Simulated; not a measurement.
# Br2Ba2S6, BLYP: a self-consistent calculation at fixed positions

Program: an electronic-structure code (development build), plane waves with its own PAW datasets. The cell is a known structure type with other elements put in, at an estimated volume. It was generated, and needn't be a real material.

## Input

Lengths are in Å, energies in eV and positions fractional. Keys for the starting density, mixing and convergence are left out.

```yaml
crystal:
  lattice:
    - [3.496323, 6.055807, 0.0]
    - [-3.496323, 6.055807, 0.0]
    - [0.0, 0.0, 5.856778]
  atoms:
    - { symbol: Br, position: [0.0, 0.0, 0.0] }
    - { symbol: Br, position: [0.0, 0.0, 0.5] }
    - { symbol: Ba, position: [0.3333, 0.3334, 0.75] }
    - { symbol: Ba, position: [0.6666, 0.6667, 0.25] }
    - { symbol: S, position: [0.1684, 0.1684, 0.25] }
    - { symbol: S, position: [0.8316, 0.3368, 0.75] }
    - { symbol: S, position: [0.6632, 0.1684, 0.25] }
    - { symbol: S, position: [0.8316, 0.8316, 0.75] }
    - { symbol: S, position: [0.1684, 0.6632, 0.25] }
    - { symbol: S, position: [0.3368, 0.8316, 0.75] }
kpoints:
  mp_grid: { grid: [3, 3, 3], shift: [0.0, 0.0, 0.0] }
magnetization:
  spin_polarized: false
scf:
  occupations: { method: gaussian, width: 0.21 }
  lower_state_search: "off"
hamiltonian:
  pseudopotentials: { kind: paw }
  xc: blyp
basis:
  ecutwfc: 420
```

## Result

- Free energy: -22966.2258 eV per cell, -2296.6226 eV per atom (its zero depends on the PAW datasets)
- Energy extrapolated to zero smearing: -22966.1423 eV per cell
- Valence electrons: 70
- k-points at the start of the run: 8
- Spin: not polarised

Electrons near each atom are the smooth valence density's integral over a sphere (radii in Å: Br 1.40, Ba 1.40, S 1.32). The spheres may overlap, only waves up to 11 Å⁻¹ are summed, and the values aren't ionic charges.

| Atom | Electrons |
|---|---|
| Br 1 | 6.19 |
| Br 2 | 6.19 |
| Ba 3 | 7.29 |
| Ba 4 | 7.29 |
| S 5 | 5.22 |
| S 6 | 5.22 |
| S 7 | 5.22 |
| S 8 | 5.22 |
| S 9 | 5.22 |
| S 10 | 5.22 |

Long-wave Fourier components of the smooth valence density, as its integral over the cell times exp(-iG·r), in electrons:

| h k l | d, Å | Re | Im |
|---|---|---|---|
| 0 1 0 | 6.056 | 8.18 | 0.00 |
| 1 0 0 | 6.056 | 8.18 | 0.00 |
| 1 1 0 | 6.056 | 8.18 | 0.00 |
| 0 1 1 | 4.210 | 2.33 | 0.00 |
| 0 1 -1 | 4.210 | -2.33 | 0.00 |
| 1 0 1 | 4.210 | 2.33 | 0.00 |
| 1 0 -1 | 4.210 | -2.33 | 0.00 |
| 1 1 1 | 4.210 | -2.33 | 0.00 |
| 1 1 -1 | 4.210 | 2.33 | 0.00 |
| 1 -1 0 | 3.496 | 8.67 | 0.01 |
| 1 2 0 | 3.496 | 8.67 | 0.00 |
| 2 1 0 | 3.496 | 8.67 | 0.00 |
| 0 2 0 | 3.028 | -5.90 | 0.00 |
| 2 0 0 | 3.028 | -5.90 | 0.00 |

This state isn't known to be the ground state.
